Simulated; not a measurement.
# Sr2MoFeO6, a composed functional: a self-consistent calculation at fixed positions

Program: an electronic-structure code (development build), plane waves with its own PAW datasets. The cell is a slab in vacuum. It was generated, and needn't be a real material.

## Input

Lengths are in Å, energies in eV and positions fractional. Keys for the starting density, mixing and convergence are left out.

```yaml
crystal:
  lattice:
    - [5.645096, 0.0, 0.0]
    - [-2.759436, -4.865399, 0.0]
    - [0.0, 0.0, 20.48648984]
  atoms:
    - { symbol: Sr, position: [0.350134, 0.60903, 0.46347416], spin: 0.0 }
    - { symbol: Sr, position: [0.062322, 0.980576, 0.58293505], spin: 0.0 }
    - { symbol: Mo, position: [0.710953, 0.28703, 0.51765118], spin: 2.0 }
    - { symbol: Fe, position: [0.034329, 0.958303, 0.41490758], spin: 4.0 }
    - { symbol: O, position: [0.861645, 0.637424, 0.46071624], spin: 0.0 }
    - { symbol: O, position: [0.555512, 0.967416, 0.58509242], spin: 0.0 }
    - { symbol: O, position: [0.357723, 0.104838, 0.46555119], spin: 0.0 }
    - { symbol: O, position: [0.551562, 0.487288, 0.57902783], spin: 0.0 }
    - { symbol: O, position: [0.033695, 0.464562, 0.58153892], spin: 0.0 }
    - { symbol: O, position: [0.869484, 0.129015, 0.46065145], spin: 0.0 }
kpoints:
  mp_grid: { grid: [4, 4, 1], shift: [0.0, 0.0, 0.0] }
magnetization:
  spin_polarized: true
scf:
  occupations: { method: fermi_dirac, width: 0.1349 }
hamiltonian:
  pseudopotentials: { kind: paw }
  xc: { exchange: r2scan, correlation: pbe }
efield:
  axis: 3
  dipole_correction: true
  amplitude: -0.106
basis:
  ecutwfc: 500
```

## Result

- Free energy: -19975.5482 eV per cell, -1997.5548 eV per atom (its zero depends on the PAW datasets)
- Energy extrapolated to zero smearing: -19975.5020 eV per cell
- Valence electrons: 86
- k-points at the start of the run: 10
- Spin: collinear
- Total spin moment of the cell: about 4.0 μB

Electrons near each atom are the smooth valence density's integral over a sphere (radii in Å: Sr 1.40, Mo 1.40, Fe 1.40, O 0.95). The spheres may overlap, only waves up to 11 Å⁻¹ are summed, and the values aren't ionic charges. The spin moments are the program's own, from other spheres that don't overlap.

| Atom | Electrons | Spin moment, μB |
|---|---|---|
| Sr 1 | 7.96 | 0.00 |
| Sr 2 | 7.92 | 0.00 |
| Mo 3 | 12.78 | -0.06 |
| Fe 4 | 16.00 | 3.14 |
| O 5 | 5.75 | 0.14 |
| O 6 | 5.52 | 0.08 |
| O 7 | 5.74 | 0.11 |
| O 8 | 5.52 | 0.09 |
| O 9 | 5.55 | 0.05 |
| O 10 | 5.78 | 0.08 |

Long-wave Fourier components of the smooth valence density, as the integral over the cell of the density times exp(-iG·r), in electrons:

| h k l | d, Å | Re | Im |
|---|---|---|---|
| 0 0 1 | 20.486 | -78.4 | 0.83 |
| 0 0 2 | 10.243 | 57.9 | -0.57 |
| 0 0 3 | 6.829 | -31.0 | -1.46 |
| 0 0 4 | 5.122 | 5.12 | 5.12 |
| 1 0 0 | 4.910 | 11.8 | 5.60 |
| 0 1 0 | 4.865 | 11.2 | -5.24 |
| 1 -1 0 | 4.855 | 4.12 | -10.1 |
| 1 0 1 | 4.775 | -12.4 | -12.6 |
| 1 0 -1 | 4.775 | -7.07 | 0.82 |
| 0 1 1 | 4.734 | -6.07 | -0.34 |
| 0 1 -1 | 4.734 | -12.1 | 11.7 |
| 1 -1 1 | 4.724 | -4.79 | 2.43 |
| 1 -1 -1 | 4.724 | -0.06 | 15.9 |
| 1 0 2 | 4.428 | 9.00 | 18.0 |

This state isn't known to be the ground state.
